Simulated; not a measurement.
# Ca3LuB, PBE: a self-consistent calculation at fixed positions

Program: an electronic-structure code (development build), plane waves with its own PAW datasets. The cell is a known structure type with other elements put in, at an estimated volume. It was generated, and needn't be a real material.

## Input

Lengths are in Å, energies in eV and positions fractional. Keys for the starting density, mixing and convergence are left out.

```yaml
crystal:
  lattice:
    - [4.704276, 0.0, 0.0]
    - [0.0, 4.704276, 0.0]
    - [0.0, 0.0, 4.704276]
  atoms:
    - { symbol: Ca, position: [0.0, 0.5, 0.5] }
    - { symbol: Ca, position: [0.5, 0.0, 0.5] }
    - { symbol: Ca, position: [0.5, 0.5, 0.0] }
    - { symbol: Lu, position: [0.0, 0.0, 0.0] }
    - { symbol: B, position: [0.5, 0.5, 0.5] }
kpoints:
  mp_grid: { grid: [4, 4, 4], shift: [0.0, 0.0, 0.0] }
magnetization:
  spin_polarized: false
scf:
  occupations: { method: fermi_dirac }
  lower_state_search: "off"
hamiltonian:
  pseudopotentials: { kind: paw }
  xc: pbe
basis:
  ecutwfc: 420
```

## Result

- Free energy: -20334.0721 eV per cell, -4066.8144 eV per atom (its zero depends on the PAW datasets)
- Energy extrapolated to zero smearing: -20333.9755 eV per cell
- Valence electrons: 58
- k-points at the start of the run: 10
- Spin: not polarised

Electrons near each atom are the smooth valence density's integral over a sphere (radii in Å: Ca 1.40, Lu 1.40, B 1.15). The spheres may overlap, only waves up to 11 Å⁻¹ are summed, and the values aren't ionic charges.

| Atom | Electrons |
|---|---|
| Ca 1 | 8.85 |
| Ca 2 | 8.85 |
| Ca 3 | 8.85 |
| Lu 4 | 22.93 |
| B 5 | 2.82 |

Long-wave Fourier components of the smooth valence density, as its integral over the cell times exp(-iG·r), in electrons:

| h k l | d, Å | Re | Im |
|---|---|---|---|
| 0 0 1 | 4.704 | 10.9 | 0.00 |
| 0 1 0 | 4.704 | 10.9 | 0.00 |
| 1 0 0 | 4.704 | 10.9 | 0.00 |
| 0 1 1 | 3.326 | 13.7 | 0.00 |
| 0 1 -1 | 3.326 | 13.7 | 0.00 |
| 1 0 1 | 3.326 | 13.7 | 0.00 |
| 1 0 -1 | 3.326 | 13.7 | 0.00 |
| 1 1 0 | 3.326 | 13.7 | 0.00 |
| 1 -1 0 | 3.326 | 13.7 | 0.00 |
| 1 1 1 | 2.716 | 30.3 | 0.00 |
| 1 1 -1 | 2.716 | 30.3 | 0.00 |
| 1 -1 1 | 2.716 | 30.3 | 0.00 |
| 1 -1 -1 | 2.716 | 30.3 | 0.00 |
| 0 0 2 | 2.352 | 28.9 | 0.00 |

This state isn't known to be the ground state.
